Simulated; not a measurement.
# Pt6Cr2, r2SCAN +U: a self-consistent calculation at fixed positions

Program: an electronic-structure code (development build), plane waves with its own PAW datasets. The cell matches entry 1524103 of the Crystallography Open Database, at 1.048 times its volume per atom.

## Input

Lengths are in Å, energies in eV and positions fractional. Keys for the starting density, mixing and convergence are left out.

```yaml
crystal:
  lattice:
    - [7.86676, 0.0, 0.0]
    - [0.0, 3.93338, 0.0]
    - [0.0, 0.0, 3.93338]
  atoms:
    - { symbol: Pt, position: [0.0, 0.5, 0.5] }
    - { symbol: Pt, position: [0.5, 0.5, 0.5] }
    - { symbol: Pt, position: [0.25, 0.0, 0.5] }
    - { symbol: Pt, position: [0.75, 0.0, 0.5] }
    - { symbol: Pt, position: [0.25, 0.5, 0.0] }
    - { symbol: Pt, position: [0.75, 0.5, 0.0] }
    - { symbol: Cr, position: [0.0, 0.0, 0.0], spin: 3.0 }
    - { symbol: Cr, position: [0.5, 0.0, 0.0], spin: 3.0 }
kpoints:
  mp_grid: { grid: [3, 5, 5], shift: [0.5, 0.5, 0.5] }
magnetization:
  spin_polarized: true
scf:
  occupations: { method: fermi_dirac }
hamiltonian:
  pseudopotentials: { kind: paw }
  xc: r2scan
  hubbard:
    projectors: all-electron-ortho-atomic
    sites: [{ species: Cr, l: d, u_eff: 1.92 }]
basis:
  ecutwfc: 500
```

## Result

- Free energy: -81986.6996 eV per cell, -10248.3375 eV per atom (its zero depends on the PAW datasets)
- Energy extrapolated to zero smearing: -81986.5415 eV per cell
- Valence electrons: 136
- k-points at the start of the run: 12
- Spin: collinear
- Total spin moment of the cell: about 7.0 μB

Electrons near each atom are the smooth valence density's integral over a sphere (radii in Å: Pt 1.40, Cr 1.40). The spheres may overlap, only waves up to 11 Å⁻¹ are summed, and the values aren't ionic charges. The spin moments are the program's own, from other spheres that don't overlap.

| Atom | Electrons | Spin moment, μB |
|---|---|---|
| Pt 1 | 17.09 | -0.10 |
| Pt 2 | 17.09 | -0.10 |
| Pt 3 | 17.09 | -0.10 |
| Pt 4 | 17.09 | -0.10 |
| Pt 5 | 17.09 | -0.10 |
| Pt 6 | 17.09 | -0.10 |
| Cr 7 | 13.24 | 3.60 |
| Cr 8 | 13.24 | 3.60 |

Long-wave Fourier components of the smooth valence density, as its integral over the cell times exp(-iG·r), in electrons:

| h k l | d, Å | Re | Im |
|---|---|---|---|
| 0 0 1 | 3.933 | -4.79 | 0.00 |
| 0 1 0 | 3.933 | -4.79 | 0.00 |
| 2 0 0 | 3.933 | -4.79 | 0.00 |
| 0 1 1 | 2.781 | -2.37 | 0.00 |
| 0 1 -1 | 2.781 | -2.37 | 0.00 |
| 2 0 1 | 2.781 | -2.36 | 0.00 |
| 2 0 -1 | 2.781 | -2.36 | 0.00 |
| 2 1 0 | 2.781 | -2.36 | 0.00 |
| 2 -1 0 | 2.781 | -2.36 | 0.00 |
| 2 1 1 | 2.271 | 61.9 | 0.00 |
| 2 1 -1 | 2.271 | 61.9 | 0.00 |
| 2 -1 1 | 2.271 | 61.9 | 0.00 |
| 2 -1 -1 | 2.271 | 61.9 | 0.00 |
| 0 0 2 | 1.967 | 50.2 | 0.00 |

This state isn't known to be the ground state.
